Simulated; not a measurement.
# Zn3Y, RPBE with spin-orbit coupling: a self-consistent calculation at fixed positions

Program: an electronic-structure code (development build), plane waves with its own PAW datasets. The cell is a known structure type with other elements put in, at an estimated volume, with no exact symmetry. It was generated, and needn't be a real material.

## Input

Lengths are in Å, energies in eV and positions fractional. Keys for the starting density, mixing and convergence are left out.

```yaml
crystal:
  lattice:
    - [4.02046796, 0.05778349, -0.01687537]
    - [0.05778349, 4.01857309, -0.02550755]
    - [-0.01687537, -0.02550755, 3.93416217]
  atoms:
    - { symbol: Zn, position: [0.003769, 0.466924, 0.503905] }
    - { symbol: Zn, position: [0.571749, 0.932357, 0.557747] }
    - { symbol: Zn, position: [0.492608, 0.539902, 0.024574] }
    - { symbol: "Y", position: [0.018523, 0.971068, 0.968431] }
kpoints:
  mp_grid: { grid: [5, 5, 5], shift: [0.0, 0.0, 0.0] }
magnetization:
  noncollinear: true
  spin_orbit: true
scf:
  occupations: { method: gaussian, width: 0.0234 }
hamiltonian:
  pseudopotentials: { kind: paw_fr }
  xc: rpbe
basis:
  ecutwfc: 420
```

## Result

- Free energy: -13828.5888 eV per cell, -3457.1472 eV per atom (its zero depends on the PAW datasets)
- Energy extrapolated to zero smearing: -13828.5883 eV per cell
- Valence electrons: 47
- k-points at the start of the run: 63
- Spin: spinor wavefunctions, with every site's spin moment under 0.01 μB

Electrons near each atom are the smooth valence density's integral over a sphere (radii in Å: Zn 1.40, Y 1.40). The spheres may overlap, only waves up to 11 Å⁻¹ are summed, and the values aren't ionic charges.

| Atom | Electrons |
|---|---|
| Zn 1 | 11.43 |
| Zn 2 | 11.59 |
| Zn 3 | 11.46 |
| Y 4 | 9.32 |

Long-wave Fourier components of the smooth valence density, as its integral over the cell times exp(-iG·r), in electrons:

| h k l | d, Å | Re | Im |
|---|---|---|---|
| 1 0 0 | 4.019 | -1.65 | 2.72 |
| 0 1 0 | 4.017 | -3.07 | 5.70 |
| 0 0 1 | 3.934 | -2.27 | 3.57 |
| 1 1 0 | 2.883 | -3.27 | -2.62 |
| 0 1 -1 | 2.829 | -1.03 | -3.16 |
| 1 0 -1 | 2.823 | -3.37 | -3.87 |
| 1 -1 0 | 2.801 | -0.69 | 9.09 |
| 1 0 1 | 2.800 | -5.80 | -4.28 |
| 0 1 1 | 2.793 | -3.08 | 5.99 |
| 1 1 -1 | 2.342 | 24.6 | 2.99 |
| 1 1 1 | 2.309 | 23.7 | -3.17 |
| 1 -1 1 | 2.285 | 19.6 | -7.77 |
| 1 -1 -1 | 2.279 | 22.4 | -3.47 |
| 2 0 0 | 2.010 | 19.5 | -5.36 |

This state isn't known to be the ground state.
